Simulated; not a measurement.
# Co2O6Sr2, PBEsol +U: a self-consistent calculation at fixed positions

Program: an electronic-structure code (development build), plane waves with its own PAW datasets. The cell is a known structure type with other elements put in, at an estimated volume. It was generated, and needn't be a real material.

## Input

Lengths are in Å, energies in eV and positions fractional. Keys for the starting density, mixing and convergence are left out.

```yaml
crystal:
  lattice:
    - [0.0, 3.84198018, 3.84198018]
    - [3.84198018, 0.0, 3.84198018]
    - [3.84198018, 3.84198018, 0.0]
  atoms:
    - { symbol: Co, position: [0.0, 0.0, 0.0], spin: 5.0 }
    - { symbol: Co, position: [0.5, 0.5, 0.5], spin: -5.0 }
    - { symbol: O, position: [0.75, 0.25, 0.25] }
    - { symbol: O, position: [0.25, 0.75, 0.75] }
    - { symbol: O, position: [0.25, 0.75, 0.25] }
    - { symbol: O, position: [0.75, 0.25, 0.75] }
    - { symbol: O, position: [0.25, 0.25, 0.75] }
    - { symbol: O, position: [0.75, 0.75, 0.25] }
    - { symbol: Sr, position: [0.25, 0.25, 0.25] }
    - { symbol: Sr, position: [0.75, 0.75, 0.75] }
kpoints:
  mp_grid: { grid: [4, 4, 4], shift: [0.0, 0.0, 0.0] }
magnetization:
  spin_polarized: true
scf:
  occupations: { method: gaussian, width: 0.0988 }
hamiltonian:
  pseudopotentials: { kind: paw }
  xc: pbesol
  hubbard:
    projectors: all-electron-ortho-atomic
    sites: [{ species: Co, l: d, u_eff: 3.4 }]
basis:
  ecutwfc: 420
```

## Result

- Free energy: -20533.2559 eV per cell, -2053.3256 eV per atom (its zero depends on the PAW datasets)
- Energy extrapolated to zero smearing: -20533.2462 eV per cell
- Valence electrons: 90
- k-points at the start of the run: 36 (the crystal's symmetry wasn't imposed)
- Spin: collinear
- Total spin moment of the cell: about 5.4 μB

Electrons near each atom are the smooth valence density's integral over a sphere (radii in Å: Co 1.39, O 0.95, Sr 1.40). The spheres may overlap, only waves up to 11 Å⁻¹ are summed, and the values aren't ionic charges. The spin moments are the program's own, from other spheres that don't overlap.

| Atom | Electrons | Spin moment, μB |
|---|---|---|
| Co 1 | 17.60 | 2.34 |
| Co 2 | 17.64 | 1.94 |
| O 3 | 5.62 | 0.13 |
| O 4 | 5.62 | 0.13 |
| O 5 | 5.62 | 0.13 |
| O 6 | 5.62 | 0.13 |
| O 7 | 5.63 | 0.10 |
| O 8 | 5.63 | 0.10 |
| Sr 9 | 8.02 | 0.01 |
| Sr 10 | 8.02 | 0.01 |

Long-wave Fourier components of the smooth valence density, as its integral over the cell times exp(-iG·r), in electrons:

| h k l | d, Å | Re | Im |
|---|---|---|---|
| 1 1 1 | 4.436 | -0.04 | 0.00 |
| 0 0 1 | 4.436 | -0.04 | 0.00 |
| 0 1 1 | 3.842 | 25.5 | 0.00 |
| 1 0 1 | 3.842 | 25.5 | 0.00 |
| 1 1 0 | 3.842 | 25.4 | 0.00 |
| 1 1 2 | 2.717 | 23.2 | 0.00 |
| 1 2 1 | 2.717 | 23.2 | 0.00 |
| 1 -1 0 | 2.717 | 23.2 | 0.00 |
| 2 1 1 | 2.717 | 23.2 | 0.00 |
| 0 1 -1 | 2.717 | 23.2 | 0.00 |
| 1 0 -1 | 2.717 | 23.2 | 0.00 |
| 0 2 1 | 2.317 | 0.04 | 0.00 |
| 1 2 2 | 2.317 | -0.07 | 0.00 |
| 2 0 1 | 2.317 | 0.04 | 0.00 |

This state isn't known to be the ground state.
